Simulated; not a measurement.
# S4Na2Cr2, PBEsol: a self-consistent calculation at fixed positions

Program: an electronic-structure code (development build), plane waves with its own PAW datasets. The cell is disordered. It was generated, and needn't be a real material.

## Input

Lengths are in Å, energies in eV and positions fractional. Keys for the starting density, mixing and convergence are left out.

```yaml
crystal:
  lattice:
    - [5.084981, -1.198938, 0.59607]
    - [-0.893114, 5.457288, -0.420807]
    - [-0.23438, 0.15335, 5.815839]
  atoms:
    - { symbol: S, position: [0.821087, 0.15357, 0.137226] }
    - { symbol: S, position: [0.196499, 0.097597, 0.91222] }
    - { symbol: S, position: [0.801611, 0.715125, 0.828568] }
    - { symbol: S, position: [0.246967, 0.772882, 0.619534] }
    - { symbol: Na, position: [0.806819, 0.708982, 0.350671] }
    - { symbol: Na, position: [0.287689, 0.60815, 0.054986] }
    - { symbol: Cr, position: [0.199664, 0.288279, 0.481363] }
    - { symbol: Cr, position: [0.695514, 0.224489, 0.727038] }
kpoints:
  mp_grid: { grid: [4, 4, 3], shift: [0.0, 0.5, 0.0] }
magnetization:
  spin_polarized: false
scf:
  occupations: { method: fermi_dirac }
  lower_state_search: "off"
hamiltonian:
  pseudopotentials: { kind: paw }
  xc: pbesol
basis:
  ecutwfc: 420
```

## Result

- Free energy: -13185.2970 eV per cell, -1648.1621 eV per atom (its zero depends on the PAW datasets)
- Energy extrapolated to zero smearing: -13185.1007 eV per cell
- Valence electrons: 70
- k-points at the start of the run: 24
- Spin: not polarised

Electrons near each atom are the smooth valence density's integral over a sphere (radii in Å: S 1.32, Na 1.40, Cr 1.40). The spheres may overlap, only waves up to 11 Å⁻¹ are summed, and the values aren't ionic charges.

| Atom | Electrons |
|---|---|
| S 1 | 5.19 |
| S 2 | 5.26 |
| S 3 | 5.23 |
| S 4 | 5.19 |
| Na 5 | 8.33 |
| Na 6 | 8.35 |
| Cr 7 | 12.81 |
| Cr 8 | 12.87 |

Long-wave Fourier components of the smooth valence density, as the integral over the cell of the density times exp(-iG·r), in electrons:

| h k l | d, Å | Re | Im |
|---|---|---|---|
| 0 0 1 | 5.808 | -5.28 | 7.94 |
| 0 1 0 | 5.109 | -3.22 | -8.27 |
| 1 0 0 | 4.837 | 5.32 | -0.65 |
| 1 -1 0 | 4.484 | 2.11 | 4.91 |
| 0 1 -1 | 3.871 | -8.57 | 2.40 |
| 1 0 1 | 3.824 | -7.74 | -3.47 |
| 0 1 1 | 3.802 | 10.8 | 12.2 |
| 1 -1 1 | 3.672 | -1.93 | -8.72 |
| 1 0 -1 | 3.619 | 0.81 | 6.05 |
| 1 -1 -1 | 3.438 | -14.7 | 14.6 |
| 1 1 0 | 2.983 | -0.76 | 6.32 |
| 0 0 2 | 2.904 | 2.92 | 0.83 |
| 1 -2 0 | 2.739 | -7.35 | -8.85 |
| 1 1 1 | 2.680 | 13.1 | 11.7 |

This state isn't known to be the ground state. Spin polarisation was switched off, and a magnetic state may lie much lower.
